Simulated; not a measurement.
# Ni3B6Gd2, PBE: a self-consistent calculation at fixed positions

Program: an electronic-structure code (development build), plane waves with its own PAW datasets. The cell is a known structure type with other elements put in, then strained and with its atoms displaced. It was generated, and needn't be a real material.

## Input

Lengths are in Å, energies in eV and positions fractional. Keys for the starting density, mixing and convergence are left out.

```yaml
crystal:
  lattice:
    - [3.874489, 4.367168, -0.00247]
    - [3.865398, -4.359109, -0.000132]
    - [0.001174, 0.000936, -3.492328]
  atoms:
    - { symbol: Ni, position: [0.226969, 0.200442, 0.992241] }
    - { symbol: Ni, position: [0.76443, 0.756716, 0.009991] }
    - { symbol: B, position: [0.379358, 0.072629, 0.463491] }
    - { symbol: B, position: [0.576755, 0.932972, 0.519549] }
    - { symbol: B, position: [0.077697, 0.407664, 0.474355] }
    - { symbol: B, position: [0.927336, 0.580634, 0.485462] }
    - { symbol: B, position: [0.382894, 0.362561, 0.529475] }
    - { symbol: B, position: [0.616988, 0.619285, 0.495391] }
    - { symbol: Gd, position: [0.293345, 0.725687, 0.993611] }
    - { symbol: Gd, position: [0.690585, 0.272393, 0.00836] }
    - { symbol: Ni, position: [0.989658, 0.000324, 0.497019] }
kpoints:
  mp_grid: { grid: [3, 3, 5], shift: [0.0, 0.5, 0.5] }
magnetization:
  spin_polarized: false
scf:
  occupations: { method: fermi_dirac }
  lower_state_search: "off"
hamiltonian:
  pseudopotentials: { kind: paw }
  xc: pbe
basis:
  ecutwfc: 420
```

## Result

- Free energy: -37108.4678 eV per cell, -3373.4971 eV per atom (its zero depends on the PAW datasets)
- Energy extrapolated to zero smearing: -37107.6838 eV per cell
- Valence electrons: 108
- k-points at the start of the run: 23
- Spin: not polarised

Electrons near each atom are the smooth valence density's integral over a sphere (radii in Å: Ni 1.38, B 1.15, Gd 1.40). The spheres may overlap, only waves up to 11 Å⁻¹ are summed, and the values aren't ionic charges.

| Atom | Electrons |
|---|---|
| Ni 1 | 18.22 |
| Ni 2 | 18.10 |
| B 3 | 3.52 |
| B 4 | 3.25 |
| B 5 | 3.32 |
| B 6 | 3.34 |
| B 7 | 3.24 |
| B 8 | 3.14 |
| Gd 9 | 16.05 |
| Gd 10 | 16.07 |
| Ni 11 | 17.75 |

Long-wave Fourier components of the smooth valence density, as its integral over the cell times exp(-iG·r), in electrons:

| h k l | d, Å | Re | Im |
|---|---|---|---|
| 1 0 0 | 5.796 | 7.51 | 0.07 |
| 0 1 0 | 5.784 | 14.7 | 0.29 |
| 1 -1 0 | 4.363 | 22.2 | -3.85 |
| 1 1 0 | 3.870 | 4.05 | -2.81 |
| 0 0 1 | 3.492 | 28.0 | -1.00 |
| 1 0 1 | 2.993 | -12.9 | -1.36 |
| 1 0 -1 | 2.990 | -17.5 | -0.24 |
| 0 1 1 | 2.990 | -9.63 | 0.83 |
| 0 1 -1 | 2.990 | -10.6 | 0.94 |
| 2 0 0 | 2.898 | -26.0 | -1.07 |
| 0 2 0 | 2.892 | -27.2 | -6.96 |
| 1 -1 1 | 2.727 | -4.78 | -4.12 |
| 1 -1 -1 | 2.726 | -3.55 | -4.16 |
| 2 -1 0 | 2.725 | 25.6 | 2.99 |

This state isn't known to be the ground state.
